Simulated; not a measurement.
# Ca2IO, PBE: a self-consistent calculation at fixed positions

Program: an electronic-structure code (development build), plane waves with its own PAW datasets. The cell is a known structure type with other elements put in, then strained and with its atoms displaced. It was generated, and needn't be a real material.

## Input

Lengths are in Å, energies in eV and positions fractional. Keys for the starting density, mixing and convergence are left out.

```yaml
crystal:
  lattice:
    - [4.118963, -0.013372, -0.010003]
    - [-2.071062, 3.5462, 0.025561]
    - [-2.080508, 1.227267, 7.087153]
  atoms:
    - { symbol: Ca, position: [0.224965, 0.772449, 0.701251] }
    - { symbol: Ca, position: [0.788916, 0.243797, 0.314712] }
    - { symbol: I, position: [0.022869, 0.029014, 0.017282] }
    - { symbol: O, position: [0.503437, 0.522207, 0.526003] }
kpoints:
  mp_grid: { grid: [5, 5, 3], shift: [0.5, 0.0, 0.0] }
magnetization:
  spin_polarized: false
scf:
  occupations: { method: fermi_dirac }
  lower_state_search: "off"
hamiltonian:
  pseudopotentials: { kind: paw }
  xc: pbe
basis:
  ecutwfc: 420
```

## Result

- Free energy: -11718.0338 eV per cell, -2929.5085 eV per atom (its zero depends on the PAW datasets)
- Energy extrapolated to zero smearing: -11717.9962 eV per cell
- Valence electrons: 43
- k-points at the start of the run: 38
- Spin: not polarised

Electrons near each atom are the smooth valence density's integral over a sphere (radii in Å: Ca 1.40, I 1.40, O 0.95). The spheres may overlap, only waves up to 11 Å⁻¹ are summed, and the values aren't ionic charges.

| Atom | Electrons |
|---|---|
| Ca 1 | 8.39 |
| Ca 2 | 8.40 |
| I 3 | 15.19 |
| O 4 | 5.46 |

Long-wave Fourier components of the smooth valence density, as its integral over the cell times exp(-iG·r), in electrons:

| h k l | d, Å | Re | Im |
|---|---|---|---|
| 0 0 1 | 7.075 | 3.30 | -0.41 |
| 0 0 2 | 3.537 | 6.42 | -3.13 |
| 1 -1 -1 | 3.526 | 7.38 | 0.34 |
| 1 0 0 | 3.502 | 8.84 | -1.64 |
| 0 1 0 | 3.485 | 7.39 | -1.44 |
| 1 -1 0 | 3.374 | 4.24 | 0.91 |
| 0 1 1 | 3.369 | 3.56 | -3.49 |
| 1 0 -1 | 3.365 | 3.86 | 0.24 |
| 1 -1 -2 | 2.976 | 23.9 | 5.57 |
| 1 0 1 | 2.953 | 23.4 | -4.18 |
| 0 1 -1 | 2.929 | 24.2 | -0.63 |
| 0 1 2 | 2.734 | 10.8 | -2.61 |
| 1 0 -2 | 2.721 | 10.2 | -0.32 |
| 1 -1 1 | 2.719 | 11.2 | -0.71 |

This state isn't known to be the ground state.
